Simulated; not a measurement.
# O2Se4Cr4, PBE +U: a self-consistent calculation at fixed positions

Program: an electronic-structure code (development build), plane waves with its own PAW datasets. The cell is a known structure type with other elements put in, at an estimated volume. It was generated, and needn't be a real material.

## Input

Lengths are in Å, energies in eV and positions fractional. Keys for the starting density, mixing and convergence are left out.

```yaml
crystal:
  lattice:
    - [5.12205345, 3.17063507, 0.0]
    - [5.12205345, -3.17063507, 0.0]
    - [0.0, 0.0, -5.59931453]
  atoms:
    - { symbol: O, position: [0.2127, 0.7873, 0.77] }
    - { symbol: O, position: [0.7873, 0.2127, 0.27] }
    - { symbol: Se, position: [0.3279, 0.0257, 0.7185] }
    - { symbol: Se, position: [0.6721, 0.9743, 0.2185] }
    - { symbol: Se, position: [0.9743, 0.6721, 0.7185] }
    - { symbol: Se, position: [0.0257, 0.3279, 0.2185] }
    - { symbol: Cr, position: [0.3419, 0.0961, 0.3733] }
    - { symbol: Cr, position: [0.6581, 0.9039, 0.8733] }
    - { symbol: Cr, position: [0.9039, 0.6581, 0.3733] }
    - { symbol: Cr, position: [0.0961, 0.3419, 0.8733] }
kpoints:
  mp_grid: { grid: [4, 4, 3], shift: [0.0, 0.0, 0.0] }
magnetization:
  spin_polarized: true
scf:
  occupations: { method: fermi_dirac, width: 0.0211 }
hamiltonian:
  pseudopotentials: { kind: paw }
  xc: pbe
  hubbard: { projectors: atomic, sites: [{ species: Cr, l: d, u_eff: 3.07 }] }
basis:
  ecutwfc: 420
```

## Result

- Free energy: -36489.4858 eV per cell, -3648.9486 eV per atom (its zero depends on the PAW datasets)
- Energy extrapolated to zero smearing: -36489.4846 eV per cell
- Valence electrons: 132
- k-points at the start of the run: 26 (the crystal's symmetry wasn't imposed)
- Spin: collinear
- Total spin moment of the cell: about 0.0 μB

Electrons near each atom are the smooth valence density's integral over a sphere (radii in Å: O 0.95, Se 1.40, Cr 1.40). The spheres may overlap, only waves up to 11 Å⁻¹ are summed, and the values aren't ionic charges. The spin moments are the program's own, from other spheres that don't overlap.

| Atom | Electrons | Spin moment, μB |
|---|---|---|
| O 1 | 5.66 | 0.00 |
| O 2 | 5.66 | 0.00 |
| Se 3 | 16.77 | 0.03 |
| Se 4 | 16.77 | 0.03 |
| Se 5 | 16.77 | -0.03 |
| Se 6 | 16.77 | -0.03 |
| Cr 7 | 14.97 | -2.01 |
| Cr 8 | 14.97 | -2.01 |
| Cr 9 | 14.97 | 2.01 |
| Cr 10 | 14.97 | 2.01 |

Long-wave Fourier components of the smooth valence density, as its integral over the cell times exp(-iG·r), in electrons:

| h k l | d, Å | Re | Im |
|---|---|---|---|
| 0 1 0 | 5.392 | 23.6 | 0.00 |
| 1 0 0 | 5.392 | 23.6 | 0.00 |
| 1 1 0 | 5.122 | -66.8 | 0.00 |
| 0 1 1 | 3.884 | -23.1 | -6.35 |
| 0 1 -1 | 3.884 | 23.1 | -6.35 |
| 1 0 1 | 3.884 | 23.1 | 6.35 |
| 1 0 -1 | 3.884 | -23.1 | 6.35 |
| 1 -1 0 | 3.171 | -21.4 | 0.00 |
| 1 2 0 | 3.006 | -38.1 | 0.00 |
| 2 1 0 | 3.006 | -38.1 | 0.00 |
| 0 0 2 | 2.800 | -46.9 | 22.1 |
| 1 -1 1 | 2.759 | 16.3 | 32.2 |
| 1 -1 -1 | 2.759 | -16.3 | 32.2 |
| 0 2 0 | 2.696 | -0.12 | 0.00 |

A later search on this cell and these settings reached a state 2.2 meV per atom lower, so the state above isn't the ground state.
